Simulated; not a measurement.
# Cu3NbS4, PBE: a self-consistent calculation at fixed positions

Program: an electronic-structure code (development build), plane waves with its own PAW datasets. The cell is disordered. It was generated, and needn't be a real material.

## Input

Lengths are in Å, energies in eV and positions fractional. Keys for the starting density, mixing and convergence are left out.

```yaml
crystal:
  lattice:
    - [6.266624, 0.100341, -0.144876]
    - [0.276903, 5.462, -0.890177]
    - [0.477777, 0.346365, 5.329171]
  atoms:
    - { symbol: Cu, position: [0.312057, 0.282111, 0.073506] }
    - { symbol: Cu, position: [0.851809, 0.499688, 0.126751] }
    - { symbol: Cu, position: [0.947066, 0.902903, 0.831047] }
    - { symbol: Nb, position: [0.075058, 0.368448, 0.595697] }
    - { symbol: S, position: [0.520393, 0.943986, 0.717288] }
    - { symbol: S, position: [0.487924, 0.801216, 0.164099] }
    - { symbol: S, position: [0.581864, 0.304403, 0.46139] }
    - { symbol: S, position: [0.090349, 0.874372, 0.311012] }
kpoints:
  mp_grid: { grid: [3, 3, 4], shift: [0.5, 0.5, 0.5] }
magnetization:
  spin_polarized: false
scf:
  occupations: { method: fermi_dirac }
  lower_state_search: "off"
hamiltonian:
  pseudopotentials: { kind: paw }
  xc: pbe
basis:
  ecutwfc: 420
```

## Result

- Free energy: -28028.8175 eV per cell, -3503.6022 eV per atom (its zero depends on the PAW datasets)
- Energy extrapolated to zero smearing: -28028.6540 eV per cell
- Valence electrons: 94
- k-points at the start of the run: 18
- Spin: not polarised

Electrons near each atom are the smooth valence density's integral over a sphere (radii in Å: Cu 1.40, Nb 1.40, S 1.32). The spheres may overlap, only waves up to 11 Å⁻¹ are summed, and the values aren't ionic charges.

| Atom | Electrons |
|---|---|
| Cu 1 | 18.01 |
| Cu 2 | 18.05 |
| Cu 3 | 17.98 |
| Nb 4 | 10.78 |
| S 5 | 4.94 |
| S 6 | 4.95 |
| S 7 | 4.99 |
| S 8 | 4.97 |

Long-wave Fourier components of the smooth valence density, as the integral over the cell of the density times exp(-iG·r), in electrons:

| h k l | d, Å | Re | Im |
|---|---|---|---|
| 1 0 0 | 6.237 | 20.2 | -1.24 |
| 0 1 0 | 5.502 | -6.03 | -9.74 |
| 0 0 1 | 5.325 | 22.8 | -4.00 |
| 1 1 0 | 4.291 | -20.1 | 4.86 |
| 1 0 1 | 4.206 | 1.24 | 11.2 |
| 0 1 -1 | 4.026 | 5.37 | -22.0 |
| 1 -1 0 | 3.978 | 14.8 | -14.2 |
| 1 0 -1 | 3.909 | 5.23 | -10.7 |
| 0 1 1 | 3.654 | -11.4 | 20.0 |
| 1 -1 1 | 3.383 | 3.17 | -4.36 |
| 1 1 -1 | 3.382 | 4.18 | -6.81 |
| 1 1 1 | 3.302 | -25.4 | 14.2 |
| 2 0 0 | 3.118 | 8.90 | 22.8 |
| 1 -1 -1 | 3.022 | 26.8 | -22.8 |

This state isn't known to be the ground state.
